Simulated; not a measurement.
# LuAl8Fe4, a composed functional: a self-consistent calculation at fixed positions

Program: an electronic-structure code (development build), plane waves with its own PAW datasets. The cell is strained, with displaced atoms. It was generated, and needn't be a real material.

## Input

Lengths are in Å, energies in eV and positions fractional. Keys for the starting density, mixing and convergence are left out.

```yaml
crystal:
  lattice:
    - [0.113365, 0.193877, 5.082525]
    - [4.53231, -4.072602, 2.471625]
    - [4.435752, 4.089409, -2.275519]
  atoms:
    - { symbol: Lu, position: [0.996952, 0.014419, 0.002696] }
    - { symbol: Al, position: [0.52324, 0.775142, 0.773505] }
    - { symbol: Al, position: [0.303331, 0.236323, 0.80372] }
    - { symbol: Al, position: [0.530864, 0.183889, 0.201057] }
    - { symbol: Al, position: [0.723871, 0.782874, 0.187756] }
    - { symbol: Al, position: [0.016135, 0.338014, 0.353147] }
    - { symbol: Al, position: [0.345391, 0.593899, 0.337443] }
    - { symbol: Al, position: [0.995345, 0.658602, 0.668844] }
    - { symbol: Al, position: [0.661399, 0.34275, 0.635552] }
    - { symbol: Fe, position: [0.531234, 0.963339, 0.50889] }
    - { symbol: Fe, position: [0.496106, 0.487914, 0.980886] }
    - { symbol: Fe, position: [0.008035, 0.977776, 0.503328] }
    - { symbol: Fe, position: [0.005054, 0.464471, 0.021551] }
kpoints:
  mp_grid: { grid: [4, 3, 3], shift: [0.0, 0.0, 0.5] }
magnetization:
  spin_polarized: false
scf:
  occupations: { method: fermi_dirac }
  lower_state_search: "off"
hamiltonian:
  pseudopotentials: { kind: paw }
  xc: { exchange: rpbe, correlation: lda }
basis:
  ecutwfc: 420
```

## Result

- Free energy: -37308.6914 eV per cell, -2869.8993 eV per atom (its zero depends on the PAW datasets)
- Energy extrapolated to zero smearing: -37308.4618 eV per cell
- Valence electrons: 113
- k-points at the start of the run: 19
- Spin: not polarised

Electrons near each atom are the smooth valence density's integral over a sphere (radii in Å: Lu 1.40, Al 1.40, Fe 1.40). The spheres may overlap, only waves up to 11 Å⁻¹ are summed, and the values aren't ionic charges.

| Atom | Electrons |
|---|---|
| Lu 1 | 22.96 |
| Al 2 | 2.65 |
| Al 3 | 2.53 |
| Al 4 | 2.61 |
| Al 5 | 2.43 |
| Al 6 | 2.33 |
| Al 7 | 2.33 |
| Al 8 | 2.41 |
| Al 9 | 2.35 |
| Fe 10 | 16.01 |
| Fe 11 | 16.08 |
| Fe 12 | 15.89 |
| Fe 13 | 16.12 |

Long-wave Fourier components of the smooth valence density, as its integral over the cell times exp(-iG·r), in electrons:

| h k l | d, Å | Re | Im |
|---|---|---|---|
| 0 0 1 | 6.108 | 19.9 | 0.59 |
| 0 1 0 | 6.100 | 18.9 | -1.50 |
| 1 1 0 | 4.496 | 18.2 | -0.86 |
| 1 0 0 | 4.488 | 18.5 | 2.13 |
| 0 1 1 | 4.481 | -31.7 | -9.90 |
| 1 0 -1 | 4.330 | 18.2 | 2.11 |
| 1 1 -1 | 4.187 | 18.2 | -5.53 |
| 0 1 -1 | 4.168 | -29.3 | -11.1 |
| 1 1 1 | 3.236 | 17.1 | -0.65 |
| 1 0 1 | 3.169 | 16.9 | -5.86 |
| 1 2 0 | 3.115 | 16.2 | -0.92 |
| 1 -1 -1 | 3.110 | 16.2 | -0.86 |
| 1 -1 0 | 3.107 | 18.6 | 7.23 |
| 0 0 2 | 3.054 | 60.4 | -3.04 |

This state isn't known to be the ground state.
